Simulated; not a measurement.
# Ca2Ag2, PBE: a self-consistent calculation at fixed positions

Program: an electronic-structure code (development build), plane waves with its own PAW datasets. The cell matches entry 1509163 of the Crystallography Open Database, at 1.026 times its volume per atom.

## Input

Lengths are in Å, energies in eV and positions fractional. Keys for the starting density, mixing and convergence are left out.

```yaml
crystal:
  lattice:
    - [4.093538, 0.0, 0.0]
    - [2.046769, -5.778667, 0.0]
    - [0.0, 0.0, -4.694757]
  atoms:
    - { symbol: Ca, position: [0.1424, 0.7152, 0.75] }
    - { symbol: Ca, position: [0.8576, 0.2848, 0.25] }
    - { symbol: Ag, position: [0.426, 0.148, 0.75] }
    - { symbol: Ag, position: [0.574, 0.852, 0.25] }
kpoints:
  mp_grid: { grid: [5, 3, 4], shift: [0.0, 0.0, 0.0] }
magnetization:
  spin_polarized: false
scf:
  occupations: { method: fermi_dirac, width: 0.0388 }
  lower_state_search: "off"
hamiltonian:
  pseudopotentials: { kind: paw }
  xc: pbe
basis:
  ecutwfc: 420
```

## Result

- Free energy: -18816.2031 eV per cell, -4704.0508 eV per atom (its zero depends on the PAW datasets)
- Energy extrapolated to zero smearing: -18816.1961 eV per cell
- Valence electrons: 58
- k-points at the start of the run: 24
- Spin: not polarised

Electrons near each atom are the smooth valence density's integral over a sphere (radii in Å: Ca 1.40, Ag 1.40). The spheres may overlap, only waves up to 11 Å⁻¹ are summed, and the values aren't ionic charges.

| Atom | Electrons |
|---|---|
| Ca 1 | 8.36 |
| Ca 2 | 8.36 |
| Ag 3 | 18.05 |
| Ag 4 | 18.05 |

Long-wave Fourier components of the smooth valence density, as its integral over the cell times exp(-iG·r), in electrons:

| h k l | d, Å | Re | Im |
|---|---|---|---|
| 0 1 0 | 5.779 | 16.7 | 0.00 |
| 1 0 0 | 3.859 | -17.9 | 0.00 |
| 1 1 0 | 3.859 | -18.0 | 0.00 |
| 0 1 1 | 3.644 | 10.4 | 0.00 |
| 0 1 -1 | 3.644 | -10.4 | 0.00 |
| 1 0 1 | 2.981 | 19.9 | 0.00 |
| 1 0 -1 | 2.981 | -19.9 | 0.00 |
| 1 1 1 | 2.981 | -19.9 | 0.00 |
| 1 1 -1 | 2.981 | 19.9 | 0.00 |
| 0 2 0 | 2.889 | -16.9 | 0.00 |
| 1 2 0 | 2.805 | -13.6 | 0.00 |
| 1 -1 0 | 2.805 | -13.6 | 0.00 |
| 0 2 1 | 2.461 | 24.2 | 0.00 |
| 0 2 -1 | 2.461 | -24.2 | 0.00 |

This state isn't known to be the ground state.
